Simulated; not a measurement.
# Se2U2, r2SCAN +U: a self-consistent calculation at fixed positions

Program: an electronic-structure code (development build), plane waves with its own PAW datasets. The cell is a known structure type with other elements put in, at an estimated volume. It was generated, and needn't be a real material.

## Input

Lengths are in Å, energies in eV and positions fractional. Keys for the starting density, mixing and convergence are left out.

```yaml
crystal:
  lattice:
    - [2.907439, 5.814878, 2.907439]
    - [2.907439, 0.0, 2.907439]
    - [-2.907439, 0.0, 2.907439]
  atoms:
    - { symbol: Se, position: [0.0, 0.5, 0.5], spin: 0.0 }
    - { symbol: Se, position: [0.5, 0.5, 0.0], spin: 0.0 }
    - { symbol: U, position: [0.0, 0.0, 0.0], spin: 2.0 }
    - { symbol: U, position: [0.5, 0.0, 0.5], spin: -2.0 }
kpoints:
  mp_grid: { grid: [3, 5, 5], shift: [0.0, 0.0, 0.5] }
magnetization:
  spin_polarized: true
scf:
  occupations: { method: fermi_dirac }
hamiltonian:
  pseudopotentials: { kind: paw }
  xc: r2scan
  hubbard:
    projectors: all-electron-ortho-atomic
    sites: [{ species: U, l: f, u: 7.74, j: 0.49 }]
basis:
  ecutwfc: 500
```

## Result

- Free energy: -39159.1460 eV per cell, -9789.7865 eV per atom (its zero depends on the PAW datasets)
- Energy extrapolated to zero smearing: -39159.1201 eV per cell
- Valence electrons: 60
- k-points at the start of the run: 38 (the crystal's symmetry wasn't imposed)
- Spin: collinear
- Total spin moment of the cell: about 0.0 μB

Electrons near each atom are the smooth valence density's integral over a sphere (radii in Å: Se 1.40, U 1.40). The spheres may overlap, only waves up to 11 Å⁻¹ are summed, and the values aren't ionic charges. The spin moments are the program's own, from other spheres that don't overlap.

| Atom | Electrons | Spin moment, μB |
|---|---|---|
| Se 1 | 15.36 | -0.01 |
| Se 2 | 15.36 | 0.01 |
| U 3 | 10.98 | 2.79 |
| U 4 | 10.98 | -2.79 |

Long-wave Fourier components of the smooth valence density, as the integral over the cell of the density times exp(-iG·r), in electrons:

| h k l | d, Å | Re | Im |
|---|---|---|---|
| 1 0 -1 | 3.357 | -10.2 | 0.00 |
| 2 1 0 | 3.357 | -10.2 | 0.00 |
| 0 1 0 | 3.357 | -10.2 | 0.00 |
| 1 0 1 | 3.357 | -10.2 | 0.00 |
| 1 1 1 | 2.907 | 32.1 | 0.00 |
| 1 1 -1 | 2.907 | 32.1 | 0.00 |
| 2 0 0 | 2.907 | 32.1 | 0.00 |
| 3 1 -1 | 2.056 | 20.8 | 0.00 |
| 3 1 1 | 2.056 | 20.8 | 0.00 |
| 0 0 2 | 2.056 | 20.8 | 0.00 |
| 1 -1 1 | 2.056 | 20.8 | 0.00 |
| 1 -1 -1 | 2.056 | 20.8 | 0.00 |
| 2 2 0 | 2.056 | 20.8 | 0.00 |
| 2 2 1 | 1.839 | 0.06 | 0.00 |

This state isn't known to be the ground state. An open f shell has many self-consistent states, and a run often ends in a higher one.
